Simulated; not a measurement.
# Eu4Ga4Sr4, r2SCAN: a self-consistent calculation at fixed positions

Program: an electronic-structure code (development build), plane waves with its own PAW datasets. The cell is a known structure type with other elements put in, then strained and with its atoms displaced. It was generated, and needn't be a real material.

## Input

Lengths are in Å, energies in eV and positions fractional. Keys for the starting density, mixing and convergence are left out.

```yaml
crystal:
  lattice:
    - [4.587216, 0.063365, -0.016035]
    - [-2.238733, 3.811772, -0.028863]
    - [-0.064034, -0.170061, 18.273169]
  atoms:
    - { symbol: Eu, position: [0.036349, 0.028248, 0.992937] }
    - { symbol: Eu, position: [0.010054, 0.039898, 0.499554] }
    - { symbol: Eu, position: [0.973554, 0.99069, 0.259186] }
    - { symbol: Eu, position: [0.021936, 0.98254, 0.744781] }
    - { symbol: Ga, position: [0.680959, 0.360777, 0.168277] }
    - { symbol: Ga, position: [0.3231, 0.669159, 0.659863] }
    - { symbol: Ga, position: [0.700928, 0.3223, 0.338777] }
    - { symbol: Ga, position: [0.32114, 0.618775, 0.83213] }
    - { symbol: Sr, position: [0.319603, 0.661935, 0.118474] }
    - { symbol: Sr, position: [0.671731, 0.340202, 0.612506] }
    - { symbol: Sr, position: [0.295787, 0.585238, 0.379805] }
    - { symbol: Sr, position: [0.697996, 0.325734, 0.878774] }
kpoints:
  mp_grid: { grid: [5, 5, 1], shift: [0.5, 0.0, 0.5] }
magnetization:
  spin_polarized: false
scf:
  occupations: { method: fermi_dirac }
hamiltonian:
  pseudopotentials: { kind: paw }
  xc: r2scan
basis:
  ecutwfc: 500
```

## Result

- Free energy: -64468.1450 eV per cell, -5372.3454 eV per atom (its zero depends on the PAW datasets)
- Energy extrapolated to zero smearing: -64467.7833 eV per cell
- Valence electrons: 160
- k-points at the start of the run: 13
- Spin: not polarised

Electrons near each atom are the smooth valence density's integral over a sphere (radii in Å: Eu 1.40, Ga 1.40, Sr 1.40). The spheres may overlap, only waves up to 11 Å⁻¹ are summed, and the values aren't ionic charges.

| Atom | Electrons |
|---|---|
| Eu 1 | 14.75 |
| Eu 2 | 14.77 |
| Eu 3 | 14.83 |
| Eu 4 | 14.80 |
| Ga 5 | 12.17 |
| Ga 6 | 12.23 |
| Ga 7 | 12.32 |
| Ga 8 | 12.22 |
| Sr 9 | 8.25 |
| Sr 10 | 8.30 |
| Sr 11 | 8.37 |
| Sr 12 | 8.30 |

Long-wave Fourier components of the smooth valence density, as its integral over the cell times exp(-iG·r), in electrons:

| h k l | d, Å | Re | Im |
|---|---|---|---|
| 0 0 1 | 18.270 | -2.86 | 0.41 |
| 0 0 2 | 9.135 | -20.5 | 2.33 |
| 0 0 3 | 6.090 | 2.76 | 2.46 |
| 0 0 4 | 4.568 | -0.61 | -0.79 |
| 1 0 0 | 3.987 | 21.0 | -2.64 |
| 1 0 -1 | 3.908 | -22.8 | -0.85 |
| 1 -1 0 | 3.890 | 13.2 | 3.18 |
| 1 0 1 | 3.883 | 19.9 | -3.00 |
| 0 1 0 | 3.842 | 7.78 | -6.27 |
| 1 -1 1 | 3.808 | -11.7 | -1.67 |
| 1 -1 -1 | 3.802 | 12.7 | -4.18 |
| 0 1 -1 | 3.774 | 15.6 | 0.94 |
| 0 1 1 | 3.745 | -17.5 | 2.68 |
| 1 0 -2 | 3.675 | 8.05 | -8.15 |

This state isn't known to be the ground state.
